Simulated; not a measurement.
# Pb4Mg4Ba, a composed functional: a self-consistent calculation at fixed positions

Program: an electronic-structure code (development build), plane waves with its own PAW datasets. The cell is a crystal's, with a point defect. It was generated, and needn't be a real material.

## Input

Lengths are in Å, energies in eV and positions fractional. Keys for the starting density, mixing and convergence are left out.

```yaml
crystal:
  lattice:
    - [5.001798, 0.074238, -0.072447]
    - [0.074238, 5.080842, -0.043483]
    - [-0.175466, -0.105315, 12.610065]
  atoms:
    - { symbol: Pb, position: [0.991422, 0.503215, 0.863184] }
    - { symbol: Pb, position: [0.50801, 0.999074, 0.131414] }
    - { symbol: Mg, position: [0.992979, 0.004664, 8.3e-05] }
    - { symbol: Mg, position: [0.507266, 0.511193, 0.998328] }
    - { symbol: Mg, position: [0.00484, 0.500542, 0.630194] }
    - { symbol: Mg, position: [0.505484, 0.998224, 0.36847] }
    - { symbol: Ba, position: [0.99898, 0.498314, 0.25141] }
    - { symbol: Pb, position: [0.996087, 0.005704, 0.498685] }
    - { symbol: Pb, position: [0.497783, 0.505771, 0.504863] }
kpoints:
  mp_grid: { grid: [4, 4, 2], shift: [0.5, 0.5, 0.5] }
magnetization:
  spin_polarized: false
scf:
  occupations: { method: gaussian, width: 0.2956 }
  lower_state_search: "off"
hamiltonian:
  pseudopotentials: { kind: paw }
  xc: { exchange: { rpbe: 0.22, rpw86: 0.78 }, correlation: pbe }
basis:
  ecutwfc: 420
```

## Result

- Free energy: -61625.9270 eV per cell, -6847.3252 eV per atom (its zero depends on the PAW datasets)
- Energy extrapolated to zero smearing: -61625.8082 eV per cell
- Valence electrons: 106
- k-points at the start of the run: 16
- Spin: not polarised

Electrons near each atom are the smooth valence density's integral over a sphere (radii in Å: Pb 1.40, Mg 1.40, Ba 1.40). The spheres may overlap, only waves up to 11 Å⁻¹ are summed, and the values aren't ionic charges.

| Atom | Electrons |
|---|---|
| Pb 1 | 12.06 |
| Pb 2 | 12.15 |
| Mg 3 | 8.82 |
| Mg 4 | 8.82 |
| Mg 5 | 8.85 |
| Mg 6 | 8.92 |
| Ba 7 | 7.32 |
| Pb 8 | 12.06 |
| Pb 9 | 12.06 |

Long-wave Fourier components of the smooth valence density, as its integral over the cell times exp(-iG·r), in electrons:

| h k l | d, Å | Re | Im |
|---|---|---|---|
| 0 0 1 | 12.605 | -2.83 | -8.58 |
| 0 0 2 | 6.303 | 30.2 | -0.31 |
| 0 1 0 | 5.079 | -6.27 | 0.69 |
| 1 0 0 | 4.999 | 6.21 | 2.10 |
| 0 1 -1 | 4.737 | 0.54 | 23.0 |
| 1 0 -1 | 4.692 | -0.78 | -20.1 |
| 0 1 1 | 4.684 | 0.23 | -22.0 |
| 1 0 1 | 4.603 | 0.03 | 22.7 |
| 0 0 3 | 4.202 | -7.09 | 5.53 |
| 0 1 -2 | 3.986 | 5.75 | 3.17 |
| 1 0 -2 | 3.971 | -4.94 | -3.24 |
| 0 1 2 | 3.923 | 5.27 | -2.36 |
| 1 0 2 | 3.864 | -5.86 | 4.32 |
| 1 1 0 | 3.615 | -4.58 | -0.62 |

This state isn't known to be the ground state.
